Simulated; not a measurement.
# Pd2Sb2, r2SCAN: a self-consistent calculation at fixed positions

Program: an electronic-structure code (development build), plane waves with its own PAW datasets. The cell matches entry 9008907 of the Crystallography Open Database, at 1.006 times its volume per atom.

## Input

Lengths are in Å, energies in eV and positions fractional. Keys for the starting density, mixing and convergence are left out.

```yaml
crystal:
  lattice:
    - [4.07852278, 0.0, 0.0]
    - [-2.03926139, 3.53210094, 0.0]
    - [0.0, 0.0, 5.59368899]
  atoms:
    - { symbol: Pd, position: [0.0, 0.0, 0.0] }
    - { symbol: Pd, position: [0.0, 0.0, 0.5] }
    - { symbol: Sb, position: [0.33333, 0.66667, 0.25] }
    - { symbol: Sb, position: [0.66666, 0.33333, 0.75] }
kpoints:
  mp_grid: { grid: [5, 5, 3], shift: [0.0, 0.0, 0.0] }
magnetization:
  spin_polarized: false
scf:
  occupations: { method: gaussian, width: 0.2974 }
  lower_state_search: "off"
hamiltonian:
  pseudopotentials: { kind: paw }
  xc: r2scan
basis:
  ecutwfc: 500
```

## Result

- Free energy: -26971.4587 eV per cell, -6742.8647 eV per atom (its zero depends on the PAW datasets)
- Energy extrapolated to zero smearing: -26971.4180 eV per cell
- Valence electrons: 66
- k-points at the start of the run: 10
- Spin: not polarised

Electrons near each atom are the smooth valence density's integral over a sphere (radii in Å: Pd 1.40, Sb 1.40). The spheres may overlap, only waves up to 11 Å⁻¹ are summed, and the values aren't ionic charges.

| Atom | Electrons |
|---|---|
| Pd 1 | 17.49 |
| Pd 2 | 17.49 |
| Sb 3 | 13.14 |
| Sb 4 | 13.14 |

Long-wave Fourier components of the smooth valence density, as its integral over the cell times exp(-iG·r), in electrons:

| h k l | d, Å | Re | Im |
|---|---|---|---|
| 1 0 0 | 3.532 | 16.1 | 0.00 |
| 1 -1 0 | 3.532 | 16.1 | 0.00 |
| 0 1 0 | 3.532 | 16.1 | 0.00 |
| 0 1 1 | 2.986 | 15.2 | 0.00 |
| 0 1 -1 | 2.986 | -15.2 | 0.00 |
| 1 0 1 | 2.986 | -15.2 | 0.00 |
| 1 0 -1 | 2.986 | 15.2 | 0.00 |
| 1 -1 1 | 2.986 | 15.2 | 0.00 |
| 1 -1 -1 | 2.986 | -15.2 | 0.00 |
| 0 0 2 | 2.797 | 5.38 | 0.00 |
| 1 0 2 | 2.193 | 23.3 | 0.00 |
| 1 0 -2 | 2.193 | 23.3 | 0.00 |
| 1 -1 2 | 2.193 | 23.3 | 0.00 |
| 1 -1 -2 | 2.193 | 23.3 | 0.00 |

This state isn't known to be the ground state.
